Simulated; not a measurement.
# H4Mg2, a composed functional: a self-consistent calculation at fixed positions

Program: an electronic-structure code (development build), plane waves with its own PAW datasets. The cell is strained, with displaced atoms. It was generated, and needn't be a real material.

## Input

Lengths are in Å, energies in eV and positions fractional. Keys for the starting density, mixing and convergence are left out.

```yaml
crystal:
  lattice:
    - [4.508149, 0.040758, 0.005881]
    - [0.040758, 4.507306, 0.085262]
    - [0.003932, 0.057017, 3.041211]
  atoms:
    - { symbol: H, position: [0.30769, 0.298786, 0.001727] }
    - { symbol: H, position: [0.185537, 0.799783, 0.501483] }
    - { symbol: H, position: [0.690012, 0.689299, 0.998283] }
    - { symbol: H, position: [0.806329, 0.191518, 0.508169] }
    - { symbol: Mg, position: [0.995488, 0.999361, 0.004033] }
    - { symbol: Mg, position: [0.500931, 0.485273, 0.514021] }
kpoints:
  mp_grid: { grid: [4, 4, 6], shift: [0.0, 0.0, 0.0] }
magnetization:
  spin_polarized: false
scf:
  occupations: { method: fermi_dirac }
  lower_state_search: "off"
hamiltonian:
  pseudopotentials: { kind: paw }
  xc: { exchange: { pbe: 0.18, rpbe: 0.82 }, correlation: pbe }
total_charge: 1
basis:
  ecutwfc: 420
```

## Result

- Free energy: -3918.5864 eV per cell, -653.0977 eV per atom (its zero depends on the PAW datasets)
- Energy extrapolated to zero smearing: -3918.5336 eV per cell
- Valence electrons: 23
- k-points at the start of the run: 52
- Spin: not polarised

Electrons near each atom are the smooth valence density's integral over a sphere (radii in Å: H 0.66, Mg 1.40). The spheres may overlap, only waves up to 11 Å⁻¹ are summed, and the values aren't ionic charges.

| Atom | Electrons |
|---|---|
| H 1 | 0.63 |
| H 2 | 0.62 |
| H 3 | 0.62 |
| H 4 | 0.65 |
| Mg 5 | 8.89 |
| Mg 6 | 8.90 |

Long-wave Fourier components of the smooth valence density, as its integral over the cell times exp(-iG·r), in electrons:

| h k l | d, Å | Re | Im |
|---|---|---|---|
| 1 0 0 | 4.508 | 0.01 | 0.30 |
| 0 1 0 | 4.504 | 0.03 | -0.75 |
| 1 1 0 | 3.215 | 14.9 | 0.90 |
| 1 -1 0 | 3.158 | 14.7 | -0.57 |
| 0 0 1 | 3.040 | 0.01 | 0.50 |
| 0 1 1 | 2.565 | 12.3 | -0.12 |
| 1 0 1 | 2.523 | 12.0 | -0.63 |
| 1 0 -1 | 2.518 | 12.1 | 0.83 |
| 0 1 -1 | 2.477 | 12.0 | 1.32 |
| 2 0 0 | 2.254 | 10.8 | 0.25 |
| 0 2 0 | 2.252 | 10.7 | 1.08 |
| 1 1 1 | 2.241 | -1.95 | 0.00 |
| 1 -1 -1 | 2.218 | 1.93 | 0.35 |
| 1 1 -1 | 2.178 | -1.77 | -0.82 |

This state isn't known to be the ground state.
